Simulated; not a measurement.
# NiV2Se4, a composed functional: a self-consistent calculation at fixed positions

Program: an electronic-structure code (development build), plane waves with its own PAW datasets. The cell is strained, with displaced atoms. It was generated, and needn't be a real material.

## Input

Lengths are in Å, energies in eV and positions fractional. Keys for the starting density, mixing and convergence are left out.

```yaml
crystal:
  lattice:
    - [-0.010782, 3.431052, 0.013264]
    - [3.063889, -1.72516, -0.011251]
    - [0.318476, -0.045507, -11.433407]
  atoms:
    - { symbol: Ni, position: [0.000553, 0.002192, 0.001211] }
    - { symbol: V, position: [0.957091, 0.909853, 0.740476] }
    - { symbol: V, position: [0.041119, 0.085856, 0.255809] }
    - { symbol: Se, position: [0.340066, 0.681544, 0.637634] }
    - { symbol: Se, position: [0.650214, 0.32231, 0.364427] }
    - { symbol: Se, position: [0.328329, 0.65905, 0.111539] }
    - { symbol: Se, position: [0.666572, 0.323886, 0.888553] }
kpoints:
  mp_grid: { grid: [6, 6, 2], shift: [0.0, 0.0, 0.0] }
magnetization:
  spin_polarized: false
scf:
  occupations: { method: fermi_dirac, width: 0.0129 }
  lower_state_search: "off"
hamiltonian:
  pseudopotentials: { kind: paw }
  xc:
    exchange: { pbe: { weight: 1.0, kappa: 0.929, mu: 0.177 } }
    correlation: lyp
basis:
  ecutwfc: 420
```

## Result

- Free energy: -33417.4583 eV per cell, -4773.9226 eV per atom (its zero depends on the PAW datasets)
- Energy extrapolated to zero smearing: -33417.4550 eV per cell
- Valence electrons: 108
- k-points at the start of the run: 40
- Spin: not polarised

Electrons near each atom are the smooth valence density's integral over a sphere (radii in Å: Ni 1.38, V 1.40, Se 1.40). The spheres may overlap, only waves up to 11 Å⁻¹ are summed, and the values aren't ionic charges.

| Atom | Electrons |
|---|---|
| Ni 1 | 18.08 |
| V 2 | 12.66 |
| V 3 | 12.60 |
| Se 4 | 15.39 |
| Se 5 | 15.32 |
| Se 6 | 15.39 |
| Se 7 | 15.35 |

Long-wave Fourier components of the smooth valence density, as the integral over the cell of the density times exp(-iG·r), in electrons:

| h k l | d, Å | Re | Im |
|---|---|---|---|
| 0 0 1 | 11.433 | 19.8 | -0.02 |
| 0 0 2 | 5.716 | -5.23 | -0.71 |
| 0 0 3 | 3.811 | 26.2 | -0.65 |
| 0 1 0 | 3.057 | 7.80 | -0.47 |
| 1 -1 0 | 3.000 | 7.31 | -0.04 |
| 1 0 0 | 2.984 | 6.90 | -0.50 |
| 0 1 1 | 2.975 | -0.82 | -0.15 |
| 0 1 -1 | 2.932 | 22.2 | -1.28 |
| 1 -1 -1 | 2.917 | 8.76 | 2.15 |
| 1 0 1 | 2.893 | 9.59 | -0.04 |
| 1 -1 1 | 2.887 | 13.8 | -0.32 |
| 1 0 -1 | 2.882 | 15.4 | -0.11 |
| 0 0 4 | 2.858 | -11.0 | 0.89 |
| 0 1 2 | 2.729 | 36.0 | -0.50 |

This state isn't known to be the ground state. Spin polarisation was switched off, and a magnetic state may lie much lower.
